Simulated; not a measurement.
# SnCoO4Br2, PBE: a self-consistent calculation at fixed positions

Program: an electronic-structure code (development build), plane waves with its own PAW datasets. The cell is a known structure type with other elements put in, at an estimated volume. It was generated, and needn't be a real material.

## Input

Lengths are in Å, energies in eV and positions fractional. Keys for the starting density, mixing and convergence are left out.

```yaml
crystal:
  lattice:
    - [0.0, 5.161571, 0.0]
    - [5.161571, 0.0, 0.0]
    - [2.580785, 2.580785, -5.160518]
  atoms:
    - { symbol: Sn, position: [0.5, 0.5, 0.0] }
    - { symbol: Co, position: [0.0, 0.0, 0.0] }
    - { symbol: O, position: [0.3753, 0.3753, 0.7336] }
    - { symbol: O, position: [0.6247, 0.1089, 0.2664] }
    - { symbol: O, position: [0.8911, 0.8911, 0.7336] }
    - { symbol: O, position: [0.1089, 0.6247, 0.2664] }
    - { symbol: Br, position: [0.75, 0.25, 0.5] }
    - { symbol: Br, position: [0.25, 0.75, 0.5] }
kpoints:
  mp_grid: { grid: [4, 4, 4], shift: [0.0, 0.0, 0.0] }
magnetization:
  spin_polarized: false
scf:
  occupations: { method: fermi_dirac }
  lower_state_search: "off"
hamiltonian:
  pseudopotentials: { kind: paw }
  xc: pbe
basis:
  ecutwfc: 420
```

## Result

- Free energy: -18971.8740 eV per cell, -2371.4842 eV per atom (its zero depends on the PAW datasets)
- Energy extrapolated to zero smearing: -18971.6993 eV per cell
- Valence electrons: 69
- k-points at the start of the run: 13
- Spin: not polarised

Electrons near each atom are the smooth valence density's integral over a sphere (radii in Å: Sn 1.40, Co 1.39, O 0.95, Br 1.40). The spheres may overlap, only waves up to 11 Å⁻¹ are summed, and the values aren't ionic charges.

| Atom | Electrons |
|---|---|
| Sn 1 | 12.00 |
| Co 2 | 15.97 |
| O 3 | 5.46 |
| O 4 | 5.46 |
| O 5 | 5.46 |
| O 6 | 5.46 |
| Br 7 | 5.97 |
| Br 8 | 5.97 |

Long-wave Fourier components of the smooth valence density, as its integral over the cell times exp(-iG·r), in electrons:

| h k l | d, Å | Re | Im |
|---|---|---|---|
| 0 0 1 | 5.160 | 13.9 | 0.00 |
| 0 1 0 | 4.617 | 4.76 | 0.00 |
| 1 0 0 | 4.617 | 4.76 | 0.00 |
| 0 1 1 | 4.617 | 4.76 | 0.00 |
| 1 0 1 | 4.617 | 4.76 | 0.00 |
| 1 -1 0 | 3.650 | 15.6 | 0.00 |
| 1 1 1 | 3.650 | 15.6 | 0.00 |
| 1 1 0 | 2.980 | 25.9 | 17.4 |
| 1 1 2 | 2.980 | 25.9 | -17.4 |
| 1 -1 1 | 2.980 | 25.9 | 17.4 |
| 1 -1 -1 | 2.980 | 25.9 | -17.4 |
| 0 1 -1 | 2.863 | 3.76 | 0.00 |
| 1 0 -1 | 2.863 | 3.76 | 0.00 |
| 0 1 2 | 2.863 | 3.76 | 0.00 |

This state isn't known to be the ground state.
